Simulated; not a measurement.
# Sr2O6NaIr, a composed functional: a self-consistent calculation at fixed positions

Program: an electronic-structure code (development build), plane waves with its own PAW datasets. The cell is a known structure type with other elements put in, at an estimated volume. It was generated, and needn't be a real material.

## Input

Lengths are in Å, energies in eV and positions fractional. Keys for the starting density, mixing and convergence are left out.

```yaml
crystal:
  lattice:
    - [0.0, 4.02657253, 4.02657253]
    - [4.02657253, 0.0, 4.02657253]
    - [4.02657253, 4.02657253, 0.0]
  atoms:
    - { symbol: Sr, position: [0.25, 0.25, 0.25] }
    - { symbol: Sr, position: [0.75, 0.75, 0.75] }
    - { symbol: O, position: [0.7744, 0.2256, 0.2256] }
    - { symbol: O, position: [0.2256, 0.7744, 0.2256] }
    - { symbol: O, position: [0.2256, 0.7744, 0.7744] }
    - { symbol: O, position: [0.7744, 0.2256, 0.7744] }
    - { symbol: O, position: [0.2256, 0.2256, 0.7744] }
    - { symbol: O, position: [0.7744, 0.7744, 0.2256] }
    - { symbol: Na, position: [0.5, 0.5, 0.5] }
    - { symbol: Ir, position: [0.0, 0.0, 0.0] }
kpoints:
  mp_grid: { grid: [4, 4, 4], shift: [0.0, 0.0, 0.0] }
magnetization:
  spin_polarized: false
scf:
  occupations: { method: gaussian, width: 0.0714 }
  lower_state_search: "off"
hamiltonian:
  pseudopotentials: { kind: paw }
  xc: { exchange: r2scan, correlation: pbesol }
basis:
  ecutwfc: 500
```

## Result

- Free energy: -23998.7731 eV per cell, -2399.8773 eV per atom (its zero depends on the PAW datasets)
- Energy extrapolated to zero smearing: -23998.7589 eV per cell
- Valence electrons: 82
- k-points at the start of the run: 8
- Spin: not polarised

Electrons near each atom are the smooth valence density's integral over a sphere (radii in Å: Sr 1.40, O 0.95, Na 1.40, Ir 1.40). The spheres may overlap, only waves up to 11 Å⁻¹ are summed, and the values aren't ionic charges.

| Atom | Electrons |
|---|---|
| Sr 1 | 7.96 |
| Sr 2 | 7.96 |
| O 3 | 5.81 |
| O 4 | 5.81 |
| O 5 | 5.81 |
| O 6 | 5.81 |
| O 7 | 5.81 |
| O 8 | 5.81 |
| Na 9 | 8.78 |
| Ir 10 | 18.14 |

Long-wave Fourier components of the smooth valence density, as its integral over the cell times exp(-iG·r), in electrons:

| h k l | d, Å | Re | Im |
|---|---|---|---|
| 0 0 1 | 4.649 | 10.1 | 0.00 |
| 0 1 0 | 4.649 | 10.1 | 0.00 |
| 1 0 0 | 4.649 | 10.1 | 0.00 |
| 1 1 1 | 4.649 | 10.1 | 0.00 |
| 0 1 1 | 4.027 | 18.1 | 0.00 |
| 1 0 1 | 4.027 | 18.1 | 0.00 |
| 1 1 0 | 4.027 | 18.1 | 0.00 |
| 0 1 -1 | 2.847 | 16.3 | 0.00 |
| 1 0 -1 | 2.847 | 16.3 | 0.00 |
| 1 1 2 | 2.847 | 16.3 | 0.00 |
| 1 -1 0 | 2.847 | 16.3 | 0.00 |
| 1 2 1 | 2.847 | 16.3 | 0.00 |
| 2 1 1 | 2.847 | 16.3 | 0.00 |
| 0 1 2 | 2.428 | 0.48 | 0.00 |

This state isn't known to be the ground state.
